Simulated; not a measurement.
# Cu4Rh4Cl4H4, PBE: a self-consistent calculation at fixed positions

Program: an electronic-structure code (development build), plane waves with its own PAW datasets. The cell is a known structure type with other elements put in, then strained and with its atoms displaced. It was generated, and needn't be a real material.

## Input

Lengths are in Å, energies in eV and positions fractional. Keys for the starting density, mixing and convergence are left out.

```yaml
crystal:
  lattice:
    - [3.795146, 0.01759, 5.155391]
    - [0.01929, 6.890804, 0.009459]
    - [-2.682027, -0.000631, 5.136331]
  atoms:
    - { symbol: Cu, position: [0.034861, 0.121005, 0.253767] }
    - { symbol: Cu, position: [0.94754, 0.618133, 0.249901] }
    - { symbol: Cu, position: [0.973829, 0.879064, 0.750241] }
    - { symbol: Cu, position: [0.026922, 0.393277, 0.757461] }
    - { symbol: Rh, position: [0.866516, 0.161073, 0.650325] }
    - { symbol: Rh, position: [0.129804, 0.650421, 0.845528] }
    - { symbol: Rh, position: [0.136163, 0.847068, 0.326396] }
    - { symbol: Rh, position: [0.884721, 0.34399, 0.15666] }
    - { symbol: Cl, position: [0.299738, 0.091408, 0.827516] }
    - { symbol: Cl, position: [0.690413, 0.604391, 0.661342] }
    - { symbol: Cl, position: [0.697513, 0.912992, 0.173492] }
    - { symbol: Cl, position: [0.300609, 0.407427, 0.335857] }
    - { symbol: H, position: [0.685953, 0.138548, 0.872499] }
    - { symbol: H, position: [0.33996, 0.62612, 0.642905] }
    - { symbol: H, position: [0.316856, 0.876261, 0.141137] }
    - { symbol: H, position: [0.684683, 0.370528, 0.351469] }
kpoints:
  mp_grid: { grid: [3, 3, 4], shift: [0.0, 0.0, 0.0] }
magnetization:
  spin_polarized: false
scf:
  occupations: { method: fermi_dirac }
  lower_state_search: "off"
hamiltonian:
  pseudopotentials: { kind: paw }
  xc: pbe
basis:
  ecutwfc: 420
```

## Result

- Free energy: -56473.7300 eV per cell, -3529.6081 eV per atom (its zero depends on the PAW datasets)
- Energy extrapolated to zero smearing: -56473.5654 eV per cell
- Valence electrons: 176
- k-points at the start of the run: 19
- Spin: not polarised

Electrons near each atom are the smooth valence density's integral over a sphere (radii in Å: Cu 1.40, Rh 1.40, Cl 1.28, H 0.66). The spheres may overlap, only waves up to 11 Å⁻¹ are summed, and the values aren't ionic charges.

| Atom | Electrons |
|---|---|
| Cu 1 | 20.11 |
| Cu 2 | 19.87 |
| Cu 3 | 19.52 |
| Cu 4 | 19.91 |
| Rh 5 | 17.09 |
| Rh 6 | 17.31 |
| Rh 7 | 17.13 |
| Rh 8 | 17.44 |
| Cl 9 | 6.14 |
| Cl 10 | 6.17 |
| Cl 11 | 6.15 |
| Cl 12 | 6.15 |
| H 13 | 0.96 |
| H 14 | 0.89 |
| H 15 | 1.21 |
| H 16 | 0.99 |

Long-wave Fourier components of the smooth valence density, as its integral over the cell times exp(-iG·r), in electrons:

| h k l | d, Å | Re | Im |
|---|---|---|---|
| 0 1 0 | 6.891 | -1.50 | 0.37 |
| 1 0 0 | 5.750 | 99.6 | 0.58 |
| 0 0 1 | 5.205 | 0.93 | -1.36 |
| 1 0 1 | 5.144 | 2.93 | -2.69 |
| 1 1 0 | 4.429 | 12.3 | -2.95 |
| 1 -1 0 | 4.402 | -15.9 | -0.85 |
| 0 1 -1 | 4.159 | -6.78 | 2.96 |
| 0 1 1 | 4.147 | -8.55 | -0.92 |
| 1 1 1 | 4.128 | -33.4 | 1.73 |
| 1 -1 1 | 4.117 | -30.2 | -3.79 |
| 0 2 0 | 3.445 | -4.87 | -0.42 |
| 1 0 -1 | 3.219 | 1.22 | -0.99 |
| 2 0 1 | 3.176 | 4.70 | 0.40 |
| 1 2 0 | 2.964 | -3.84 | -0.34 |

This state isn't known to be the ground state.
